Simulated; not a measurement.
# O6H6Gd2, PBE: a self-consistent calculation at fixed positions

Program: an electronic-structure code (development build), plane waves with its own PAW datasets. The cell is strained, with displaced atoms. It was generated, and needn't be a real material.

## Input

Lengths are in Å, energies in eV and positions fractional. Keys for the starting density, mixing and convergence are left out.

```yaml
crystal:
  lattice:
    - [3.116575, 5.568086, 0.146755]
    - [-3.235047, 5.636487, 0.093068]
    - [0.030801, 0.079437, 3.607273]
  atoms:
    - { symbol: O, position: [0.362426, 0.942127, 0.2499] }
    - { symbol: O, position: [0.079939, 0.306836, 0.738672] }
    - { symbol: O, position: [0.681352, 0.388002, 0.282262] }
    - { symbol: O, position: [0.61251, 0.074059, 0.752335] }
    - { symbol: O, position: [0.906004, 0.703124, 0.247589] }
    - { symbol: O, position: [0.309131, 0.609415, 0.780046] }
    - { symbol: H, position: [0.250916, 0.892962, 0.25533] }
    - { symbol: H, position: [0.132064, 0.136559, 0.745935] }
    - { symbol: H, position: [0.880315, 0.258962, 0.230056] }
    - { symbol: H, position: [0.733373, 0.126362, 0.770577] }
    - { symbol: H, position: [0.866099, 0.872014, 0.244978] }
    - { symbol: H, position: [0.13954, 0.741691, 0.75594] }
    - { symbol: Gd, position: [0.33816, 0.324543, 0.257154] }
    - { symbol: Gd, position: [0.660625, 0.653413, 0.756453] }
kpoints:
  mp_grid: { grid: [4, 3, 5], shift: [0.0, 0.0, 0.5] }
magnetization:
  spin_polarized: false
scf:
  occupations: { method: fermi_dirac }
  lower_state_search: "off"
hamiltonian:
  pseudopotentials: { kind: paw }
  xc: pbe
basis:
  ecutwfc: 420
```

## Result

- Free energy: -22159.5699 eV per cell, -1582.8264 eV per atom (its zero depends on the PAW datasets)
- Energy extrapolated to zero smearing: -22158.7720 eV per cell
- Valence electrons: 78
- k-points at the start of the run: 31
- Spin: not polarised

Electrons near each atom are the smooth valence density's integral over a sphere (radii in Å: O 0.95, H 0.66, Gd 1.40). The spheres may overlap, only waves up to 11 Å⁻¹ are summed, and the values aren't ionic charges.

| Atom | Electrons |
|---|---|
| O 1 | 5.88 |
| O 2 | 5.83 |
| O 3 | 5.72 |
| O 4 | 5.80 |
| O 5 | 5.80 |
| O 6 | 5.82 |
| H 7 | 1.21 |
| H 8 | 1.03 |
| H 9 | 0.76 |
| H 10 | 1.00 |
| H 11 | 1.00 |
| H 12 | 1.02 |
| Gd 13 | 15.73 |
| Gd 14 | 15.70 |

Long-wave Fourier components of the smooth valence density, as its integral over the cell times exp(-iG·r), in electrons:

| h k l | d, Å | Re | Im |
|---|---|---|---|
| 1 1 0 | 5.597 | -14.5 | -0.89 |
| 0 1 0 | 5.576 | -15.1 | -1.60 |
| 1 0 0 | 5.472 | -16.4 | -0.47 |
| 0 0 1 | 3.604 | -0.17 | 0.01 |
| 1 2 0 | 3.248 | 9.02 | 2.79 |
| 2 1 0 | 3.187 | 8.68 | 0.63 |
| 1 -1 0 | 3.175 | 11.9 | -2.45 |
| 1 1 1 | 3.092 | 11.9 | 1.54 |
| 1 0 1 | 3.062 | -11.2 | -0.75 |
| 0 1 1 | 3.036 | -10.9 | 0.33 |
| 0 1 -1 | 3.018 | 11.2 | 4.07 |
| 1 1 -1 | 2.972 | -11.0 | -0.73 |
| 1 0 -1 | 2.961 | 10.5 | -0.29 |
| 2 2 0 | 2.799 | -12.6 | -1.55 |

This state isn't known to be the ground state.
